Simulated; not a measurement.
# Sn8Nb8Rh8, a composed functional: a self-consistent calculation at fixed positions

Program: an electronic-structure code (development build), plane waves with its own PAW datasets. The cell is strained, with displaced atoms. It was generated, and needn't be a real material.

## Input

Lengths are in Å, energies in eV and positions fractional. Keys for the starting density, mixing and convergence are left out.

```yaml
crystal:
  lattice:
    - [-0.042364, 5.972181, 5.919637]
    - [8.890934, -0.026282, 2.922554]
    - [5.955237, -0.033049, -5.928951]
  atoms:
    - { symbol: Sn, position: [0.238869, 0.136009, 0.051132] }
    - { symbol: Sn, position: [0.710691, 0.138834, 0.043841] }
    - { symbol: Sn, position: [0.2341, 0.150102, 0.519677] }
    - { symbol: Sn, position: [0.24892, 0.620877, 0.299098] }
    - { symbol: Sn, position: [0.750116, 0.146368, 0.55635] }
    - { symbol: Sn, position: [0.744533, 0.630024, 0.282266] }
    - { symbol: Sn, position: [0.290337, 0.611619, 0.833846] }
    - { symbol: Sn, position: [0.755301, 0.615283, 0.848054] }
    - { symbol: Nb, position: [0.97929, 0.992946, 0.005375] }
    - { symbol: Nb, position: [0.496982, 0.004588, 0.993985] }
    - { symbol: Nb, position: [0.996326, 0.986499, 0.494838] }
    - { symbol: Nb, position: [0.991546, 0.511928, 0.242928] }
    - { symbol: Nb, position: [0.471156, 0.043672, 0.466931] }
    - { symbol: Nb, position: [0.503094, 0.500218, 0.268099] }
    - { symbol: Nb, position: [0.014452, 0.490433, 0.742711] }
    - { symbol: Nb, position: [0.524799, 0.478424, 0.760989] }
    - { symbol: Rh, position: [0.495855, 0.246672, 0.126589] }
    - { symbol: Rh, position: [0.006908, 0.243974, 0.13383] }
    - { symbol: Rh, position: [0.502387, 0.2644, 0.632513] }
    - { symbol: Rh, position: [0.491118, 0.753617, 0.381881] }
    - { symbol: Rh, position: [0.98281, 0.247256, 0.619727] }
    - { symbol: Rh, position: [0.019084, 0.750501, 0.383318] }
    - { symbol: Rh, position: [0.518717, 0.710603, 0.92368] }
    - { symbol: Rh, position: [0.008196, 0.751171, 0.881783] }
kpoints:
  mp_grid: { grid: [3, 3, 4], shift: [0.5, 0.5, 0.5] }
magnetization:
  spin_polarized: false
scf:
  occupations: { method: fermi_dirac, width: 0.0365 }
  lower_state_search: "off"
hamiltonian:
  pseudopotentials: { kind: paw }
  xc:
    exchange: { pbe: { weight: 1.0, kappa: 1.183, mu: 0.1138 } }
    correlation: pbe
basis:
  ecutwfc: 420
```

## Result

- Free energy: -133896.0758 eV per cell, -5579.0032 eV per atom (its zero depends on the PAW datasets)
- Energy extrapolated to zero smearing: -133896.0254 eV per cell
- Valence electrons: 352
- k-points at the start of the run: 18
- Spin: not polarised

Electrons near each atom are the smooth valence density's integral over a sphere (radii in Å: Sn 1.40, Nb 1.40, Rh 1.40). The spheres may overlap, only waves up to 11 Å⁻¹ are summed, and the values aren't ionic charges.

| Atom | Electrons |
|---|---|
| Sn 1 | 13.16 |
| Sn 2 | 13.46 |
| Sn 3 | 13.17 |
| Sn 4 | 13.35 |
| Sn 5 | 13.27 |
| Sn 6 | 13.38 |
| Sn 7 | 13.24 |
| Sn 8 | 13.05 |
| Nb 9 | 11.47 |
| Nb 10 | 11.54 |
| Nb 11 | 11.41 |
| Nb 12 | 11.93 |
| Nb 13 | 11.57 |
| Nb 14 | 11.78 |
| Nb 15 | 11.37 |
| Nb 16 | 11.73 |
| Rh 17 | 16.68 |
| Rh 18 | 16.67 |
| Rh 19 | 16.74 |
| Rh 20 | 16.33 |
| Rh 21 | 16.62 |
| Rh 22 | 16.47 |
| Rh 23 | 16.98 |
| Rh 24 | 16.45 |

Long-wave Fourier components of the smooth valence density, as the integral over the cell of the density times exp(-iG·r), in electrons:

| h k l | d, Å | Re | Im |
|---|---|---|---|
| 1 0 -1 | 7.160 | -0.93 | 5.00 |
| 0 1 1 | 7.154 | 2.24 | 4.06 |
| 0 1 0 | 6.843 | -9.21 | -8.59 |
| 1 1 0 | 6.829 | 8.32 | 3.38 |
| 1 0 0 | 5.960 | -3.79 | 0.22 |
| 1 -1 -1 | 5.484 | 5.35 | -0.39 |
| 0 0 1 | 5.435 | 7.80 | -10.4 |
| 0 2 1 | 4.567 | -4.26 | -7.28 |
| 1 1 -1 | 4.542 | -0.06 | -9.49 |
| 1 -1 -2 | 4.202 | -0.35 | -2.82 |
| 1 2 0 | 4.172 | -0.86 | 11.3 |
| 2 0 -1 | 4.034 | -0.05 | -5.16 |
| 1 1 1 | 4.012 | -8.78 | 7.04 |
| 2 1 -1 | 4.004 | -1.84 | -1.71 |

This state isn't known to be the ground state.
